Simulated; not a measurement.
# Ge4Nd4Ir2, PBE: a self-consistent calculation at fixed positions

Program: an electronic-structure code (development build), plane waves with its own PAW datasets. The cell is a known structure type with other elements put in, then strained and with its atoms displaced. It was generated, and needn't be a real material.

## Input

Lengths are in Å, energies in eV and positions fractional. Keys for the starting density, mixing and convergence are left out.

```yaml
crystal:
  lattice:
    - [7.157264, 0.007181, 0.043571]
    - [0.007181, 7.699337, 0.014756]
    - [0.025681, 0.008697, 4.494098]
  atoms:
    - { symbol: Ge, position: [0.382674, 0.87685, 0.00776] }
    - { symbol: Ge, position: [0.132254, 0.383287, 0.995443] }
    - { symbol: Ge, position: [0.625509, 0.117709, 0.995794] }
    - { symbol: Ge, position: [0.881438, 0.626576, 0.003635] }
    - { symbol: Nd, position: [0.180178, 0.685711, 0.496801] }
    - { symbol: Nd, position: [0.31871, 0.185594, 0.520597] }
    - { symbol: Nd, position: [0.821537, 0.332171, 0.486361] }
    - { symbol: Nd, position: [0.683714, 0.821718, 0.51585] }
    - { symbol: Ir, position: [0.000593, 0.008938, 0.006765] }
    - { symbol: Ir, position: [0.497401, 0.502143, 0.991017] }
kpoints:
  mp_grid: { grid: [3, 3, 4], shift: [0.0, 0.0, 0.5] }
magnetization:
  spin_polarized: false
scf:
  occupations: { method: fermi_dirac }
  lower_state_search: "off"
hamiltonian:
  pseudopotentials: { kind: paw }
  xc: pbe
basis:
  ecutwfc: 420
```

## Result

- Free energy: -70373.7084 eV per cell, -7037.3708 eV per atom (its zero depends on the PAW datasets)
- Energy extrapolated to zero smearing: -70372.4560 eV per cell
- Valence electrons: 146
- k-points at the start of the run: 18
- Spin: not polarised

Electrons near each atom are the smooth valence density's integral over a sphere (radii in Å: Ge 1.40, Nd 1.40, Ir 1.40). The spheres may overlap, only waves up to 11 Å⁻¹ are summed, and the values aren't ionic charges.

| Atom | Electrons |
|---|---|
| Ge 1 | 12.95 |
| Ge 2 | 12.97 |
| Ge 3 | 12.94 |
| Ge 4 | 12.95 |
| Nd 5 | 11.50 |
| Nd 6 | 11.48 |
| Nd 7 | 11.49 |
| Nd 8 | 11.50 |
| Ir 9 | 15.56 |
| Ir 10 | 15.57 |

Long-wave Fourier components of the smooth valence density, as its integral over the cell times exp(-iG·r), in electrons:

| h k l | d, Å | Re | Im |
|---|---|---|---|
| 0 1 0 | 7.699 | -0.58 | 0.62 |
| 1 0 0 | 7.157 | -0.03 | -0.60 |
| 1 1 0 | 5.247 | -5.25 | 0.85 |
| 1 -1 0 | 5.237 | -3.59 | 1.36 |
| 0 0 1 | 4.494 | 34.8 | 1.19 |
| 0 1 1 | 3.888 | 1.34 | -0.28 |
| 0 1 -1 | 3.875 | -0.07 | 0.11 |
| 0 2 0 | 3.850 | 5.19 | -0.05 |
| 1 0 1 | 3.826 | -0.14 | -2.69 |
| 1 0 -1 | 3.786 | -1.28 | 1.67 |
| 2 0 0 | 3.578 | 3.58 | 0.53 |
| 1 1 1 | 3.432 | 5.09 | -1.12 |
| 1 -1 1 | 3.421 | 6.06 | 4.77 |
| 1 -1 -1 | 3.400 | 6.83 | 0.03 |

This state isn't known to be the ground state.
